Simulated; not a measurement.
# CrNbF6, PBE: a self-consistent calculation at fixed positions

Program: an electronic-structure code (development build), plane waves with its own PAW datasets. The cell is a crystal's, with a point defect. It was generated, and needn't be a real material.

## Input

Lengths are in Å, energies in eV and positions fractional. Keys for the starting density, mixing and convergence are left out.

```yaml
crystal:
  lattice:
    - [-0.025851, 5.851106, -0.176175]
    - [5.698969, -0.025851, 0.036286]
    - [2.808878, 3.047028, -4.199215]
  atoms:
    - { symbol: Cr, position: [0.995648, 0.993589, 0.006312] }
    - { symbol: Nb, position: [0.49353, 0.504991, 0.993552] }
    - { symbol: F, position: [0.237789, 0.241259, 0.997255] }
    - { symbol: F, position: [0.238196, 0.757191, 0.007538] }
    - { symbol: F, position: [0.766374, 0.757714, 0.984508] }
    - { symbol: F, position: [0.751516, 0.245333, 0.00032] }
    - { symbol: F, position: [0.202991, 0.199499, 0.579487] }
    - { symbol: F, position: [0.776921, 0.764369, 0.440809] }
kpoints:
  mp_grid: { grid: [4, 4, 5], shift: [0.0, 0.5, 0.0] }
magnetization:
  spin_polarized: false
scf:
  occupations: { method: fermi_dirac }
  lower_state_search: "off"
hamiltonian:
  pseudopotentials: { kind: paw }
  xc: pbe
basis:
  ecutwfc: 420
```

## Result

- Free energy: -12782.2388 eV per cell, -1597.7799 eV per atom (its zero depends on the PAW datasets)
- Energy extrapolated to zero smearing: -12782.0822 eV per cell
- Valence electrons: 69
- k-points at the start of the run: 40
- Spin: not polarised

Electrons near each atom are the smooth valence density's integral over a sphere (radii in Å: Cr 1.40, Nb 1.40, F 0.96). The spheres may overlap, only waves up to 11 Å⁻¹ are summed, and the values aren't ionic charges.

| Atom | Electrons |
|---|---|
| Cr 1 | 14.49 |
| Nb 2 | 11.05 |
| F 3 | 6.71 |
| F 4 | 6.71 |
| F 5 | 6.71 |
| F 6 | 6.69 |
| F 7 | 6.74 |
| F 8 | 6.73 |

Long-wave Fourier components of the smooth valence density, as its integral over the cell times exp(-iG·r), in electrons:

| h k l | d, Å | Re | Im |
|---|---|---|---|
| 1 0 1 | 4.914 | 5.52 | -0.85 |
| 0 1 0 | 4.716 | 5.74 | 1.02 |
| 0 1 1 | 4.660 | 5.89 | 0.04 |
| 1 0 0 | 4.632 | 6.66 | 0.14 |
| 0 0 1 | 4.123 | 32.9 | 1.06 |
| 1 -1 0 | 4.096 | 31.7 | -0.85 |
| 1 1 1 | 4.062 | 31.6 | 1.52 |
| 1 -1 1 | 2.986 | 5.83 | 1.70 |
| 1 1 2 | 2.945 | 5.89 | -1.39 |
| 2 0 1 | 2.921 | 4.82 | 0.83 |
| 0 2 1 | 2.849 | 4.55 | 1.70 |
| 1 1 0 | 2.845 | 5.84 | -0.69 |
| 1 -1 -1 | 2.832 | 5.72 | -1.16 |
| 1 0 2 | 2.549 | -3.10 | -0.73 |

This state isn't known to be the ground state.
